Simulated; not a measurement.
# Li2Be2B2O6PtSnHf, r2SCAN: a self-consistent calculation at fixed positions

Program: an electronic-structure code (development build), plane waves with its own PAW datasets. The cell is a stack of two films. It was generated, and needn't be a real material.

## Input

Lengths are in Å, energies in eV and positions fractional. Keys for the starting density, mixing and convergence are left out.

```yaml
crystal:
  lattice:
    - [4.669379, -0.026129, -0.021559]
    - [2.2899, 4.010675, -0.039983]
    - [-0.048437, -0.075134, 10.491088]
  atoms:
    - { symbol: Li, position: [0.482517, 0.640913, 0.36316] }
    - { symbol: Li, position: [0.9122, 0.335086, 0.188271] }
    - { symbol: Be, position: [0.145445, 0.315111, 0.46158] }
    - { symbol: Be, position: [0.302822, 0.56981, 0.073038] }
    - { symbol: B, position: [0.856381, 0.953422, 0.429886] }
    - { symbol: B, position: [0.573879, 0.968977, 0.129397] }
    - { symbol: O, position: [0.86048, 0.248276, 0.392126] }
    - { symbol: O, position: [0.565795, 0.729245, 0.163216] }
    - { symbol: O, position: [0.086998, 0.663716, 0.414285] }
    - { symbol: O, position: [0.345032, 0.268312, 0.126142] }
    - { symbol: O, position: [0.887582, 0.928999, 0.089043] }
    - { symbol: O, position: [0.501474, 0.045055, 0.460769] }
    - { symbol: Pt, position: [0.404941, 0.067018, 0.853919] }
    - { symbol: Sn, position: [0.754778, 0.360715, 0.679474] }
    - { symbol: Hf, position: [0.037044, 0.704697, 0.763366] }
kpoints:
  mp_grid: { grid: [5, 5, 2], shift: [0.5, 0.0, 0.0] }
magnetization:
  spin_polarized: false
scf:
  occupations: { method: cold, width: 0.1376 }
  lower_state_search: "off"
hamiltonian:
  pseudopotentials: { kind: paw }
  xc: r2scan
total_charge: -1
basis:
  ecutwfc: 500
```

## Result

- Free energy: -38631.3459 eV per cell, -2575.4231 eV per atom (its zero depends on the PAW datasets)
- Energy extrapolated to zero smearing: -38631.3454 eV per cell
- Valence electrons: 111
- k-points at the start of the run: 26
- Spin: not polarised

Electrons near each atom are the smooth valence density's integral over a sphere (radii in Å: Li 1.40, Be 1.31, B 1.15, O 0.95, Pt 1.40, Sn 1.40, Hf 1.40). The spheres may overlap, only waves up to 11 Å⁻¹ are summed, and the values aren't ionic charges.

| Atom | Electrons |
|---|---|
| Li 1 | 3.64 |
| Li 2 | 3.61 |
| Be 3 | 4.25 |
| Be 4 | 3.34 |
| B 5 | 5.20 |
| B 6 | 6.60 |
| O 7 | 5.94 |
| O 8 | 6.14 |
| O 9 | 6.11 |
| O 10 | 6.16 |
| O 11 | 5.83 |
| O 12 | 5.88 |
| Pt 13 | 16.95 |
| Sn 14 | 12.49 |
| Hf 15 | 23.96 |

Long-wave Fourier components of the smooth valence density, as its integral over the cell times exp(-iG·r), in electrons:

| h k l | d, Å | Re | Im |
|---|---|---|---|
| 0 0 1 | 10.490 | 2.22 | 21.0 |
| 0 0 2 | 5.245 | -23.7 | 6.68 |
| 1 0 0 | 4.068 | 7.16 | 1.86 |
| 0 1 0 | 4.023 | 5.78 | 6.30 |
| 1 1 0 | 4.009 | -10.8 | 16.4 |
| 1 0 -1 | 3.794 | -12.5 | -21.2 |
| 1 0 1 | 3.792 | -3.35 | 3.28 |
| 0 1 -1 | 3.775 | 17.2 | 5.50 |
| 1 1 -1 | 3.764 | -0.04 | 6.81 |
| 0 1 1 | 3.738 | 2.56 | 0.65 |
| 1 1 1 | 3.726 | -24.4 | -0.13 |
| 0 0 3 | 3.497 | -19.5 | -41.2 |
| 1 0 -2 | 3.216 | -26.5 | -0.20 |
| 0 1 -2 | 3.215 | 14.6 | -22.6 |

This state isn't known to be the ground state.
